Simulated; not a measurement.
# KMnF3, a composed functional: a self-consistent calculation at fixed positions

Program: an electronic-structure code (development build), plane waves with its own PAW datasets. The cell is a known structure type with other elements put in, at an estimated volume. It was generated, and needn't be a real material.

## Input

Lengths are in Å, energies in eV and positions fractional. Keys for the starting density, mixing and convergence are left out.

```yaml
crystal:
  lattice:
    - [4.007344, 0.0, 0.0]
    - [0.0, 4.007344, 0.0]
    - [0.0, 0.0, 4.007344]
  atoms:
    - { symbol: K, position: [0.5, 0.5, 0.5], spin: 0.0 }
    - { symbol: Mn, position: [0.0, 0.0, 0.0], spin: 4.5 }
    - { symbol: F, position: [0.5, 0.0, 0.0], spin: 0.0 }
    - { symbol: F, position: [0.0, 0.5, 0.0], spin: 0.0 }
    - { symbol: F, position: [0.0, 0.0, 0.5], spin: 0.0 }
kpoints:
  mp_grid: { grid: [3, 3, 3], shift: [0, 0, 0] }
magnetization:
  spin_polarized: true
scf:
  occupations: { method: fermi_dirac }
hamiltonian:
  pseudopotentials: { kind: paw }
  xc: { preset: r2scan0, exx: 0.39 }
basis:
  ecutwfc: 500
```

## Result

The hybrid ran on the mesh above. Its free energy and density were then corrected to a 5×5×5 mesh, by adding the change that an r2SCAN run showed between the two meshes.

- Free energy: -7878.7744 eV per cell, -1575.7549 eV per atom (its zero depends on the PAW datasets)
- Valence electrons: 45
- k-points at the start of the run: 4
- Spin: collinear
- Total spin moment of the cell: about 5.0 μB

Electrons near each atom are the smooth valence density's integral over a sphere (radii in Å: K 1.40, Mn 1.40, F 0.96). The spheres may overlap, only waves up to 11 Å⁻¹ are summed, and the values aren't ionic charges. The spin moments are the program's own, from other spheres that don't overlap.

| Atom | Electrons | Spin moment, μB |
|---|---|---|
| K 1 | 7.83 | 0.00 |
| Mn 2 | 14.70 | 4.21 |
| F 3 | 6.84 | 0.07 |
| F 4 | 6.84 | 0.07 |
| F 5 | 6.84 | 0.07 |

Long-wave Fourier components of the smooth valence density, as its integral over the cell times exp(-iG·r), in electrons:

| h k l | d, Å | Re | Im |
|---|---|---|---|
| 0 0 1 | 4.007 | 11.8 | 0.00 |
| 0 1 0 | 4.007 | 11.8 | 0.00 |
| 1 0 0 | 4.007 | 11.8 | 0.00 |
| 0 1 1 | 2.834 | 9.41 | 0.00 |
| 0 1 -1 | 2.834 | 9.41 | 0.00 |
| 1 0 1 | 2.834 | 9.41 | 0.00 |
| 1 0 -1 | 2.834 | 9.41 | 0.00 |
| 1 1 0 | 2.834 | 9.41 | 0.00 |
| 1 -1 0 | 2.834 | 9.41 | 0.00 |
| 1 1 1 | 2.314 | -8.99 | 0.00 |
| 1 1 -1 | 2.314 | -8.99 | 0.00 |
| 1 -1 1 | 2.314 | -8.99 | 0.00 |
| 1 -1 -1 | 2.314 | -8.99 | 0.00 |
| 0 0 2 | 2.004 | 22.8 | 0.00 |

This state isn't known to be the ground state.
